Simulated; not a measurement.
# W2N4, r2SCAN: a self-consistent calculation at fixed positions

Program: an electronic-structure code (development build), plane waves with its own PAW datasets. The cell is a slab in vacuum. It was generated, and needn't be a real material.

## Input

Lengths are in Å, energies in eV and positions fractional. Keys for the starting density, mixing and convergence are left out.

```yaml
crystal:
  lattice:
    - [2.90799, 0.0, 0.0]
    - [1.449922, 2.515263, 0.0]
    - [0.0, 0.0, 25.38003566]
  atoms:
    - { symbol: W, position: [0.928017, 0.935083, 0.33490891] }
    - { symbol: W, position: [0.569938, 0.599234, 0.55100553] }
    - { symbol: "N", position: [0.927948, 0.914512, 0.4494008] }
    - { symbol: "N", position: [0.591209, 0.562334, 0.66509109] }
    - { symbol: "N", position: [0.588715, 0.582704, 0.43689516] }
    - { symbol: "N", position: [0.252505, 0.244854, 0.65304795] }
kpoints:
  mp_grid: { grid: [7, 7, 1], shift: [0.5, 0.0, 0.0] }
magnetization:
  spin_polarized: false
scf:
  occupations: { method: fermi_dirac }
  lower_state_search: "off"
hamiltonian:
  pseudopotentials: { kind: paw }
  xc: r2scan
efield:
  axis: 3
  dipole_correction: true
basis:
  ecutwfc: 500
```

## Result

- Free energy: -22315.2748 eV per cell, -3719.2125 eV per atom (its zero depends on the PAW datasets)
- Energy extrapolated to zero smearing: -22315.2023 eV per cell
- Valence electrons: 48
- k-points at the start of the run: 25
- Spin: not polarised

Electrons near each atom are the smooth valence density's integral over a sphere (radii in Å: W 1.40, N 1.02). The spheres may overlap, only waves up to 11 Å⁻¹ are summed, and the values aren't ionic charges.

| Atom | Electrons |
|---|---|
| W 1 | 12.03 |
| W 2 | 12.04 |
| N 3 | 4.62 |
| N 4 | 4.59 |
| N 5 | 4.63 |
| N 6 | 4.58 |

Long-wave Fourier components of the smooth valence density, as its integral over the cell times exp(-iG·r), in electrons:

| h k l | d, Å | Re | Im |
|---|---|---|---|
| 0 0 1 | 25.380 | -34.8 | -2.68 |
| 0 0 2 | 12.690 | 7.55 | 1.26 |
| 0 0 3 | 8.460 | 10.2 | 3.18 |
| 0 0 4 | 6.345 | -7.46 | -5.92 |
| 0 0 5 | 5.076 | -5.23 | 4.52 |
| 0 0 6 | 4.230 | 9.64 | -1.26 |
| 0 0 7 | 3.626 | 0.93 | -0.05 |
| 0 0 8 | 3.172 | -17.0 | -1.64 |
| 0 0 9 | 2.820 | 24.4 | 3.98 |
| 0 0 10 | 2.538 | -18.3 | -4.13 |
| 1 0 0 | 2.519 | -2.26 | 6.22 |
| 1 1 0 | 2.516 | 7.93 | -3.11 |
| 0 1 0 | 2.515 | -1.90 | 6.52 |
| 1 0 1 | 2.507 | 6.42 | -12.9 |

This state isn't known to be the ground state.
